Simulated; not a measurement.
# B2Fe, a composed functional: a self-consistent calculation at fixed positions

Program: an electronic-structure code (development build), plane waves with its own PAW datasets. The cell matches entry 1510682 of the Crystallography Open Database, at 0.990 times its volume per atom.

## Input

Lengths are in Å, energies in eV and positions fractional. Keys for the starting density, mixing and convergence are left out.

```yaml
crystal:
  lattice:
    - [3.0348054, 0.0, 0.0]
    - [-1.5174027, 2.62822121, 0.0]
    - [0.0, 0.0, 3.02483888]
  atoms:
    - { symbol: B, position: [0.3333, 0.6667, 0.5] }
    - { symbol: B, position: [0.6666, 0.3333, 0.5] }
    - { symbol: Fe, position: [0.0, 0.0, 0.0] }
kpoints:
  mp_grid: { grid: [7, 7, 6], shift: [0.0, 0.0, 0.5] }
magnetization:
  spin_polarized: false
scf:
  occupations: { method: gaussian, width: 0.0376 }
  lower_state_search: "off"
hamiltonian:
  pseudopotentials: { kind: paw }
  xc: { exchange: { rpw86: 0.53, rpbe: 0.47 }, correlation: pbe }
basis:
  ecutwfc: 420
```

## Result

- Free energy: -4811.5794 eV per cell, -1603.8598 eV per atom (its zero depends on the PAW datasets)
- Energy extrapolated to zero smearing: -4811.5770 eV per cell
- Valence electrons: 22
- k-points at the start of the run: 48
- Spin: not polarised

Electrons near each atom are the smooth valence density's integral over a sphere (radii in Å: B 1.15, Fe 1.40). The spheres may overlap, only waves up to 11 Å⁻¹ are summed, and the values aren't ionic charges.

| Atom | Electrons |
|---|---|
| B 1 | 3.30 |
| B 2 | 3.30 |
| Fe 3 | 16.10 |

Long-wave Fourier components of the smooth valence density, as its integral over the cell times exp(-iG·r), in electrons:

| h k l | d, Å | Re | Im |
|---|---|---|---|
| 0 0 1 | 3.025 | 8.70 | 0.00 |
| 0 1 0 | 2.628 | 9.43 | 0.00 |
| 1 0 0 | 2.628 | 9.43 | 0.00 |
| 1 -1 0 | 2.628 | 9.43 | 0.00 |
| 0 1 1 | 1.984 | 8.81 | 0.00 |
| 0 1 -1 | 1.984 | 8.81 | 0.00 |
| 1 0 1 | 1.984 | 8.81 | 0.00 |
| 1 0 -1 | 1.984 | 8.81 | 0.00 |
| 1 -1 1 | 1.984 | 8.81 | 0.00 |
| 1 -1 -1 | 1.984 | 8.81 | 0.00 |
| 1 1 0 | 1.517 | 6.12 | 0.00 |
| 1 -2 0 | 1.517 | 6.12 | 0.00 |
| 2 -1 0 | 1.517 | 6.12 | 0.00 |
| 0 0 2 | 1.512 | 6.30 | 0.00 |

This state isn't known to be the ground state.
